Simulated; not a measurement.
# Zr2Na2P6, r2SCAN: a self-consistent calculation at fixed positions

Program: an electronic-structure code (development build), plane waves with its own PAW datasets. The cell is a known structure type with other elements put in, at an estimated volume. It was generated, and needn't be a real material.

## Input

Lengths are in Å, energies in eV and positions fractional. Keys for the starting density, mixing and convergence are left out.

```yaml
crystal:
  lattice:
    - [6.492234, 0.0, 0.0]
    - [0.0, 6.492234, 0.0]
    - [0.0, 0.0, 4.601049]
  atoms:
    - { symbol: Zr, position: [0.0, 0.0, 0.0] }
    - { symbol: Zr, position: [0.5, 0.5, 0.0] }
    - { symbol: Na, position: [0.0, 0.5, 0.5] }
    - { symbol: Na, position: [0.5, 0.0, 0.5] }
    - { symbol: P, position: [0.0, 0.0, 0.5] }
    - { symbol: P, position: [0.5, 0.5, 0.5] }
    - { symbol: P, position: [0.2741, 0.7741, 0.0] }
    - { symbol: P, position: [0.2259, 0.2741, 0.0] }
    - { symbol: P, position: [0.7259, 0.2259, 0.0] }
    - { symbol: P, position: [0.7741, 0.7259, 0.0] }
kpoints:
  mp_grid: { grid: [3, 3, 4], shift: [0.0, 0.0, 0.5] }
magnetization:
  spin_polarized: false
scf:
  occupations: { method: fermi_dirac }
  lower_state_search: "off"
hamiltonian:
  pseudopotentials: { kind: paw }
  xc: r2scan
basis:
  ecutwfc: 500
```

## Result

- Free energy: -15918.8943 eV per cell, -1591.8894 eV per atom (its zero depends on the PAW datasets)
- Energy extrapolated to zero smearing: -15918.7849 eV per cell
- Valence electrons: 72
- k-points at the start of the run: 6
- Spin: not polarised

Electrons near each atom are the smooth valence density's integral over a sphere (radii in Å: Zr 1.40, Na 1.40, P 1.39). The spheres may overlap, only waves up to 11 Å⁻¹ are summed, and the values aren't ionic charges.

| Atom | Electrons |
|---|---|
| Zr 1 | 11.16 |
| Zr 2 | 11.16 |
| Na 3 | 8.20 |
| Na 4 | 8.20 |
| P 5 | 4.67 |
| P 6 | 4.67 |
| P 7 | 4.64 |
| P 8 | 4.64 |
| P 9 | 4.64 |
| P 10 | 4.64 |

Long-wave Fourier components of the smooth valence density, as its integral over the cell times exp(-iG·r), in electrons:

| h k l | d, Å | Re | Im |
|---|---|---|---|
| 0 0 1 | 4.601 | 8.67 | 0.00 |
| 1 1 0 | 4.591 | 8.38 | 0.00 |
| 1 -1 0 | 4.591 | 8.38 | 0.00 |
| 1 1 1 | 3.250 | 22.5 | 0.00 |
| 1 1 -1 | 3.250 | 22.5 | 0.00 |
| 1 -1 1 | 3.250 | 22.5 | 0.00 |
| 1 -1 -1 | 3.250 | 22.5 | 0.00 |
| 0 2 0 | 3.246 | 23.1 | 0.00 |
| 2 0 0 | 3.246 | 23.1 | 0.00 |
| 1 2 0 | 2.903 | 1.90 | 0.00 |
| 1 -2 0 | 2.903 | -1.90 | 0.00 |
| 2 1 0 | 2.903 | -1.90 | 0.00 |
| 2 -1 0 | 2.903 | 1.90 | 0.00 |
| 0 2 1 | 2.652 | -9.71 | 0.00 |

This state isn't known to be the ground state.
